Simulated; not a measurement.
# O6Ba2Co2, PBE: a self-consistent calculation at fixed positions

Program: an electronic-structure code (development build), plane waves with its own PAW datasets. The cell matches entry 4124649 of the Crystallography Open Database, at 1.029 times its volume per atom.

## Input

Lengths are in Å, energies in eV and positions fractional. Keys for the starting density, mixing and convergence are left out.

```yaml
crystal:
  lattice:
    - [5.64292468, 0.0, 0.0]
    - [-2.82146234, 4.8869141, 0.0]
    - [0.0, 0.0, 4.86563452]
  atoms:
    - { symbol: O, position: [0.83333, 0.66666, 0.25], spin: 0.0 }
    - { symbol: O, position: [0.16667, 0.83333, 0.75], spin: 0.0 }
    - { symbol: O, position: [0.33334, 0.16667, 0.25], spin: 0.0 }
    - { symbol: O, position: [0.16667, 0.33334, 0.75], spin: 0.0 }
    - { symbol: O, position: [0.83333, 0.16667, 0.25], spin: 0.0 }
    - { symbol: O, position: [0.66666, 0.83333, 0.75], spin: 0.0 }
    - { symbol: Ba, position: [0.3333, 0.6667, 0.25], spin: 0.0 }
    - { symbol: Ba, position: [0.6666, 0.3333, 0.75], spin: 0.0 }
    - { symbol: Co, position: [0.0, 0.0, 0.0], spin: 3.0 }
    - { symbol: Co, position: [0.0, 0.0, 0.5], spin: -3.0 }
kpoints:
  mp_grid: { grid: [4, 4, 4], shift: [0.0, 0.0, 0.0] }
magnetization:
  spin_polarized: true
scf:
  occupations: { method: fermi_dirac }
hamiltonian:
  pseudopotentials: { kind: paw }
  xc: pbe
basis:
  ecutwfc: 420
```

## Result

- Free energy: -25557.7455 eV per cell, -2555.7745 eV per atom (its zero depends on the PAW datasets)
- Energy extrapolated to zero smearing: -25557.6623 eV per cell
- Valence electrons: 90
- k-points at the start of the run: 24
- Spin: collinear
- Total spin moment of the cell: about -2.0 μB

Electrons near each atom are the smooth valence density's integral over a sphere (radii in Å: O 0.95, Ba 1.40, Co 1.39). The spheres may overlap, only waves up to 11 Å⁻¹ are summed, and the values aren't ionic charges. The spin moments are the program's own, from other spheres that don't overlap.

| Atom | Electrons | Spin moment, μB |
|---|---|---|
| O 1 | 5.53 | -0.05 |
| O 2 | 5.53 | -0.05 |
| O 3 | 5.53 | -0.05 |
| O 4 | 5.53 | -0.05 |
| O 5 | 5.53 | -0.05 |
| O 6 | 5.53 | -0.05 |
| Ba 7 | 7.36 | -0.01 |
| Ba 8 | 7.36 | -0.01 |
| Co 9 | 17.10 | -0.78 |
| Co 10 | 17.10 | -0.78 |

Long-wave Fourier components of the smooth valence density, as its integral over the cell times exp(-iG·r), in electrons:

| h k l | d, Å | Re | Im |
|---|---|---|---|
| 1 0 0 | 4.887 | 28.6 | 0.00 |
| 1 -1 0 | 4.887 | 28.6 | 0.00 |
| 0 1 0 | 4.887 | 28.6 | 0.00 |
| 1 0 1 | 3.448 | 0.83 | 0.00 |
| 1 0 -1 | 3.448 | -0.83 | 0.00 |
| 1 -1 1 | 3.448 | -0.83 | 0.00 |
| 1 -1 -1 | 3.448 | 0.83 | 0.00 |
| 0 1 1 | 3.448 | -0.83 | 0.00 |
| 0 1 -1 | 3.448 | 0.83 | 0.00 |
| 2 -1 0 | 2.821 | 21.5 | 0.00 |
| 1 1 0 | 2.821 | 21.5 | 0.00 |
| 1 -2 0 | 2.821 | 21.5 | 0.00 |
| 2 0 0 | 2.443 | 8.65 | 0.00 |
| 2 -2 0 | 2.443 | 8.65 | 0.00 |

This state isn't known to be the ground state.
